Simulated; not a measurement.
# Ru3ThB2, a composed functional: a self-consistent calculation at fixed positions

Program: an electronic-structure code (development build), plane waves with its own PAW datasets. The cell is a known structure type with other elements put in, at an estimated volume. It was generated, and needn't be a real material.

## Input

Lengths are in Å, energies in eV and positions fractional. Keys for the starting density, mixing and convergence are left out.

```yaml
crystal:
  lattice:
    - [2.67487, 4.633008, 0.0]
    - [-2.67487, 4.633008, 0.0]
    - [0.0, 0.0, 3.171162]
  atoms:
    - { symbol: Ru, position: [0.5, 0.5, 0.5], spin: 2.0 }
    - { symbol: Ru, position: [0.5, 0.0, 0.5], spin: 2.0 }
    - { symbol: Ru, position: [0.0, 0.5, 0.5], spin: 2.0 }
    - { symbol: Th, position: [0.0, 0.0, 0.0], spin: 0.0 }
    - { symbol: B, position: [0.3333, 0.3334, 0.0], spin: 0.0 }
    - { symbol: B, position: [0.6666, 0.6667, 0.0], spin: 0.0 }
kpoints:
  mp_grid: { grid: [4, 4, 6], shift: [0, 0, 0] }
magnetization:
  spin_polarized: true
scf:
  occupations: { method: cold, width: 0.1255 }
hamiltonian:
  pseudopotentials: { kind: paw }
  xc:
    exchange: pbe
    correlation: pbe
    exx: { coeff: 0.465, omega: 0.141 }
basis:
  ecutwfc: 420
```

## Result

- Free energy: -31200.2980 eV per cell, -5200.0497 eV per atom (its zero depends on the PAW datasets)
- Energy extrapolated to zero smearing: -31200.2993 eV per cell
- Valence electrons: 66
- k-points at the start of the run: 28
- Spin: collinear
- Total spin moment of the cell: about 0.8 μB

Electrons near each atom are the smooth valence density's integral over a sphere (radii in Å: Ru 1.40, Th 1.40, B 1.15). The spheres may overlap, only waves up to 11 Å⁻¹ are summed, and the values aren't ionic charges. The spin moments are the program's own, from other spheres that don't overlap.

| Atom | Electrons | Spin moment, μB |
|---|---|---|
| Ru 1 | 15.69 | 0.21 |
| Ru 2 | 15.69 | 0.21 |
| Ru 3 | 15.69 | 0.21 |
| Th 4 | 8.59 | 0.00 |
| B 5 | 3.10 | -0.01 |
| B 6 | 3.10 | -0.01 |

Long-wave Fourier components of the smooth valence density, as its integral over the cell times exp(-iG·r), in electrons:

| h k l | d, Å | Re | Im |
|---|---|---|---|
| 0 1 0 | 4.633 | -7.80 | 0.00 |
| 1 0 0 | 4.633 | -7.80 | 0.00 |
| 1 1 0 | 4.633 | -7.80 | 0.00 |
| 0 0 1 | 3.171 | -23.3 | 0.00 |
| 1 -1 0 | 2.675 | -3.79 | 0.00 |
| 1 2 0 | 2.675 | -3.79 | 0.00 |
| 2 1 0 | 2.675 | -3.79 | 0.00 |
| 0 1 1 | 2.617 | 10.0 | 0.00 |
| 0 1 -1 | 2.617 | 10.0 | 0.00 |
| 1 0 1 | 2.617 | 10.0 | 0.00 |
| 1 0 -1 | 2.617 | 10.0 | 0.00 |
| 1 1 1 | 2.617 | 10.0 | 0.00 |
| 1 1 -1 | 2.617 | 10.0 | 0.00 |
| 0 2 0 | 2.317 | 22.5 | 0.00 |

This state isn't known to be the ground state.
